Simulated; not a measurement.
# TmB2Co3, PBEsol: a self-consistent calculation at fixed positions

Program: an electronic-structure code (development build), plane waves with its own PAW datasets. The cell is strained, with displaced atoms. It was generated, and needn't be a real material.

## Input

Lengths are in Å, energies in eV and positions fractional. Keys for the starting density, mixing and convergence are left out.

```yaml
crystal:
  lattice:
    - [2.617274, 4.380101, -0.028586]
    - [-2.53318, 4.331549, 0.002417]
    - [-0.018753, -0.009139, 3.055523]
  atoms:
    - { symbol: Tm, position: [0.017385, 0.004049, 0.992936] }
    - { symbol: B, position: [0.322185, 0.342834, 0.975382] }
    - { symbol: B, position: [0.658261, 0.681024, 0.968666] }
    - { symbol: Co, position: [0.501988, 0.511384, 0.494741] }
    - { symbol: Co, position: [0.492417, 0.004534, 0.503302] }
    - { symbol: Co, position: [0.983413, 0.523826, 0.529546] }
kpoints:
  mp_grid: { grid: [4, 4, 6], shift: [0.0, 0.0, 0.0] }
magnetization:
  spin_polarized: false
scf:
  occupations: { method: fermi_dirac }
  lower_state_search: "off"
hamiltonian:
  pseudopotentials: { kind: paw }
  xc: pbesol
basis:
  ecutwfc: 420
```

## Result

- Free energy: -28382.0183 eV per cell, -4730.3364 eV per atom (its zero depends on the PAW datasets)
- Energy extrapolated to zero smearing: -28381.7567 eV per cell
- Valence electrons: 80
- k-points at the start of the run: 52
- Spin: not polarised

Electrons near each atom are the smooth valence density's integral over a sphere (radii in Å: Tm 1.40, B 1.15, Co 1.39). The spheres may overlap, only waves up to 11 Å⁻¹ are summed, and the values aren't ionic charges.

| Atom | Electrons |
|---|---|
| Tm 1 | 20.99 |
| B 2 | 2.86 |
| B 3 | 3.01 |
| Co 4 | 17.19 |
| Co 5 | 17.23 |
| Co 6 | 17.22 |

Long-wave Fourier components of the smooth valence density, as the integral over the cell of the density times exp(-iG·r), in electrons:

| h k l | d, Å | Re | Im |
|---|---|---|---|
| 1 0 0 | 4.470 | 1.97 | -1.18 |
| 0 1 0 | 4.396 | 2.35 | 2.50 |
| 1 1 0 | 4.355 | 1.80 | -3.35 |
| 0 0 1 | 3.055 | -19.3 | 3.48 |
| 1 -1 0 | 2.575 | 4.95 | -4.02 |
| 2 1 0 | 2.550 | 4.20 | -2.12 |
| 1 0 -1 | 2.538 | 24.9 | -5.05 |
| 0 1 1 | 2.518 | 23.8 | -3.50 |
| 1 2 0 | 2.509 | 4.20 | -2.71 |
| 1 1 -1 | 2.508 | 24.1 | 1.12 |
| 1 0 1 | 2.507 | 24.4 | 0.33 |
| 0 1 -1 | 2.500 | 24.4 | -1.40 |
| 1 1 1 | 2.494 | 24.0 | -3.49 |
| 2 0 0 | 2.235 | 42.8 | 0.03 |

This state isn't known to be the ground state. Spin polarisation was switched off, and a magnetic state may lie much lower.
